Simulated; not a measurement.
# S4InPO6Sr2GdRe, r2SCAN: a self-consistent calculation at fixed positions

Program: an electronic-structure code (development build), plane waves with its own PAW datasets. The cell is a stack of two films. It was generated, and needn't be a real material.

## Input

Lengths are in Å, energies in eV and positions fractional. Keys for the starting density, mixing and convergence are left out.

```yaml
crystal:
  lattice:
    - [5.881997, 0.120393, 0.019572]
    - [2.831887, -5.150457, 0.05219]
    - [0.035154, -0.084035, 10.615823]
  atoms:
    - { symbol: S, position: [0.129076, 0.981486, 0.073202] }
    - { symbol: S, position: [0.144733, 0.87446, 0.386983] }
    - { symbol: S, position: [0.54676, 0.189426, 0.252069] }
    - { symbol: S, position: [0.882957, 0.602358, 0.172909] }
    - { symbol: In, position: [0.606986, 0.539176, 0.335693] }
    - { symbol: P, position: [0.923435, 0.902815, 0.221616] }
    - { symbol: O, position: [0.026111, 0.943912, 0.654533] }
    - { symbol: O, position: [0.197303, 0.618833, 0.881505] }
    - { symbol: O, position: [0.708688, 0.603859, 0.883857] }
    - { symbol: O, position: [0.528846, 0.948355, 0.653997] }
    - { symbol: O, position: [0.692855, 0.113711, 0.888167] }
    - { symbol: O, position: [0.050329, 0.448318, 0.654605] }
    - { symbol: Sr, position: [0.203557, 0.101666, 0.879072] }
    - { symbol: Sr, position: [0.536157, 0.456859, 0.653678] }
    - { symbol: Gd, position: [0.203821, 0.101935, 0.54175] }
    - { symbol: Re, position: [0.867285, 0.769904, 0.775946] }
kpoints:
  mp_grid: { grid: [4, 4, 2], shift: [0.5, 0.5, 0.0] }
magnetization:
  spin_polarized: false
scf:
  occupations: { method: fermi_dirac }
  lower_state_search: standard
hamiltonian:
  pseudopotentials: { kind: paw }
  xc: r2scan
basis:
  ecutwfc: 500
```

## Result

- Free energy: -40739.0550 eV per cell, -2546.1909 eV per atom (its zero depends on the PAW datasets)
- Energy extrapolated to zero smearing: -40738.9357 eV per cell
- Valence electrons: 131
- k-points at the start of the run: 16
- Spin: not polarised

Electrons near each atom are the smooth valence density's integral over a sphere (radii in Å: S 1.32, In 1.40, P 1.39, O 0.95, Sr 1.40, Gd 1.40, Re 1.40). The spheres may overlap, only waves up to 11 Å⁻¹ are summed, and the values aren't ionic charges.

| Atom | Electrons |
|---|---|
| S 1 | 5.49 |
| S 2 | 5.67 |
| S 3 | 5.41 |
| S 4 | 5.50 |
| In 5 | 11.50 |
| P 6 | 5.35 |
| O 7 | 5.70 |
| O 8 | 5.49 |
| O 9 | 5.51 |
| O 10 | 5.68 |
| O 11 | 5.44 |
| O 12 | 5.64 |
| Sr 13 | 8.15 |
| Sr 14 | 7.91 |
| Gd 15 | 16.39 |
| Re 16 | 13.40 |

Long-wave Fourier components of the smooth valence density, as its integral over the cell times exp(-iG·r), in electrons:

| h k l | d, Å | Re | Im |
|---|---|---|---|
| 0 0 1 | 10.615 | -11.5 | 26.8 |
| 0 0 2 | 5.307 | -16.4 | 3.17 |
| 1 0 0 | 5.212 | 10.6 | -1.31 |
| 0 1 0 | 5.207 | 11.5 | 8.87 |
| 1 1 0 | 5.030 | -0.39 | -10.5 |
| 0 1 1 | 4.705 | -7.42 | 15.0 |
| 1 0 -1 | 4.682 | 1.47 | 1.61 |
| 1 0 1 | 4.675 | 8.54 | 21.4 |
| 0 1 -1 | 4.645 | 0.60 | 0.26 |
| 1 1 1 | 4.571 | -8.47 | 0.96 |
| 1 1 -1 | 4.521 | 3.68 | 29.1 |
| 0 1 2 | 3.747 | 4.78 | -24.4 |
| 1 0 -2 | 3.722 | 11.6 | -16.4 |
| 1 0 2 | 3.715 | -7.62 | -31.5 |

This state isn't known to be the ground state.
